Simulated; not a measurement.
# Os2LuSi2, PBE: a self-consistent calculation at fixed positions

Program: an electronic-structure code (development build), plane waves with its own PAW datasets. The cell is strained, with displaced atoms. It was generated, and needn't be a real material.

## Input

Lengths are in Å, energies in eV and positions fractional. Keys for the starting density, mixing and convergence are left out.

```yaml
crystal:
  lattice:
    - [0.002302, 4.111177, -0.004062]
    - [4.24855, 0.002302, -0.003552]
    - [2.129554, 2.06146, -4.837561]
  atoms:
    - { symbol: Os, position: [0.755339, 0.255241, 0.49485] }
    - { symbol: Os, position: [0.245901, 0.729626, 0.503799] }
    - { symbol: Lu, position: [0.007719, 0.008366, 0.986615] }
    - { symbol: Si, position: [0.382024, 0.379231, 0.240773] }
    - { symbol: Si, position: [0.62902, 0.623248, 0.741569] }
kpoints:
  mp_grid: { grid: [5, 5, 4], shift: [0.5, 0.0, 0.5] }
magnetization:
  spin_polarized: false
scf:
  occupations: { method: fermi_dirac }
  lower_state_search: "off"
hamiltonian:
  pseudopotentials: { kind: paw }
  xc: pbe
basis:
  ecutwfc: 420
```

## Result

- Free energy: -38776.3283 eV per cell, -7755.2657 eV per atom (its zero depends on the PAW datasets)
- Energy extrapolated to zero smearing: -38776.2773 eV per cell
- Valence electrons: 65
- k-points at the start of the run: 50
- Spin: not polarised

Electrons near each atom are the smooth valence density's integral over a sphere (radii in Å: Os 1.40, Lu 1.40, Si 1.40). The spheres may overlap, only waves up to 11 Å⁻¹ are summed, and the values aren't ionic charges.

| Atom | Electrons |
|---|---|
| Os 1 | 15.09 |
| Os 2 | 15.10 |
| Lu 3 | 22.80 |
| Si 4 | 4.01 |
| Si 5 | 4.15 |

Long-wave Fourier components of the smooth valence density, as its integral over the cell times exp(-iG·r), in electrons:

| h k l | d, Å | Re | Im |
|---|---|---|---|
| 0 0 1 | 4.834 | -4.51 | 1.68 |
| 0 1 1 | 3.892 | 18.1 | 0.54 |
| 0 1 0 | 3.887 | 14.9 | -1.10 |
| 1 0 1 | 3.786 | 16.7 | 0.63 |
| 1 0 0 | 3.781 | 17.3 | -0.85 |
| 1 1 1 | 2.956 | 1.24 | -1.13 |
| 1 -1 0 | 2.953 | 1.20 | 0.94 |
| 0 1 2 | 2.570 | 16.0 | 1.86 |
| 0 1 -1 | 2.565 | 17.9 | -2.09 |
| 1 0 2 | 2.539 | 15.7 | 1.90 |
| 1 0 -1 | 2.534 | 15.2 | -2.10 |
| 1 1 2 | 2.525 | 30.0 | 1.80 |
| 1 -1 1 | 2.520 | 29.9 | 0.65 |
| 1 -1 -1 | 2.520 | 29.9 | -2.04 |

This state isn't known to be the ground state.
